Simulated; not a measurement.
# Mg4Sn4Sr4, r2SCAN: a self-consistent calculation at fixed positions

Program: an electronic-structure code (development build), plane waves with its own PAW datasets. The cell is disordered. It was generated, and needn't be a real material.

## Input

Lengths are in Å, energies in eV and positions fractional. Keys for the starting density, mixing and convergence are left out.

```yaml
crystal:
  lattice:
    - [7.973289, -0.315549, -0.76808]
    - [-1.068224, 6.655071, -0.300322]
    - [-0.253385, -0.50992, 7.646408]
  atoms:
    - { symbol: Mg, position: [0.896873, 0.275348, 0.359781] }
    - { symbol: Mg, position: [0.159143, 0.171247, 0.127293] }
    - { symbol: Mg, position: [0.694054, 0.20157, 0.996378] }
    - { symbol: Mg, position: [0.200459, 0.116549, 0.510762] }
    - { symbol: Sn, position: [0.332964, 0.985501, 0.850605] }
    - { symbol: Sn, position: [0.526543, 0.284701, 0.373903] }
    - { symbol: Sn, position: [0.036952, 0.537691, 0.027052] }
    - { symbol: Sn, position: [0.109072, 0.576532, 0.660317] }
    - { symbol: Sr, position: [0.842019, 0.766246, 0.316087] }
    - { symbol: Sr, position: [0.433068, 0.523447, 0.95549] }
    - { symbol: Sr, position: [0.807535, 0.805181, 0.79069] }
    - { symbol: Sr, position: [0.399972, 0.736765, 0.409205] }
kpoints:
  mp_grid: { grid: [3, 3, 3], shift: [0.5, 0.5, 0.5] }
magnetization:
  spin_polarized: false
scf:
  occupations: { method: fermi_dirac }
  lower_state_search: "off"
hamiltonian:
  pseudopotentials: { kind: paw }
  xc: r2scan
basis:
  ecutwfc: 500
```

## Result

- Free energy: -46082.0458 eV per cell, -3840.1705 eV per atom (its zero depends on the PAW datasets)
- Energy extrapolated to zero smearing: -46081.9327 eV per cell
- Valence electrons: 136
- k-points at the start of the run: 14
- Spin: not polarised

Electrons near each atom are the smooth valence density's integral over a sphere (radii in Å: Mg 1.40, Sn 1.40, Sr 1.40). The spheres may overlap, only waves up to 11 Å⁻¹ are summed, and the values aren't ionic charges.

| Atom | Electrons |
|---|---|
| Mg 1 | 8.85 |
| Mg 2 | 8.82 |
| Mg 3 | 8.79 |
| Mg 4 | 8.85 |
| Sn 5 | 12.23 |
| Sn 6 | 12.19 |
| Sn 7 | 12.26 |
| Sn 8 | 12.27 |
| Sr 9 | 8.03 |
| Sr 10 | 8.04 |
| Sr 11 | 8.01 |
| Sr 12 | 8.01 |

Long-wave Fourier components of the smooth valence density, as the integral over the cell of the density times exp(-iG·r), in electrons:

| h k l | d, Å | Re | Im |
|---|---|---|---|
| 1 0 0 | 7.779 | 8.44 | -15.7 |
| 0 0 1 | 7.540 | 4.62 | -5.01 |
| 0 1 0 | 6.563 | -6.11 | -9.15 |
| 1 0 -1 | 5.870 | -10.5 | 1.11 |
| 1 -1 0 | 5.626 | -11.6 | -10.3 |
| 0 1 -1 | 5.311 | 17.5 | -3.15 |
| 1 0 1 | 5.050 | 13.5 | 2.60 |
| 0 1 1 | 4.654 | -22.8 | 2.60 |
| 1 1 0 | 4.570 | -10.8 | 3.40 |
| 1 -1 1 | 4.521 | -5.20 | -7.57 |
| 1 -1 -1 | 4.497 | -9.43 | 10.8 |
| 1 1 -1 | 4.263 | 1.60 | 13.4 |
| 2 0 0 | 3.889 | 0.78 | 1.41 |
| 0 0 2 | 3.770 | 14.2 | 21.4 |

This state isn't known to be the ground state.
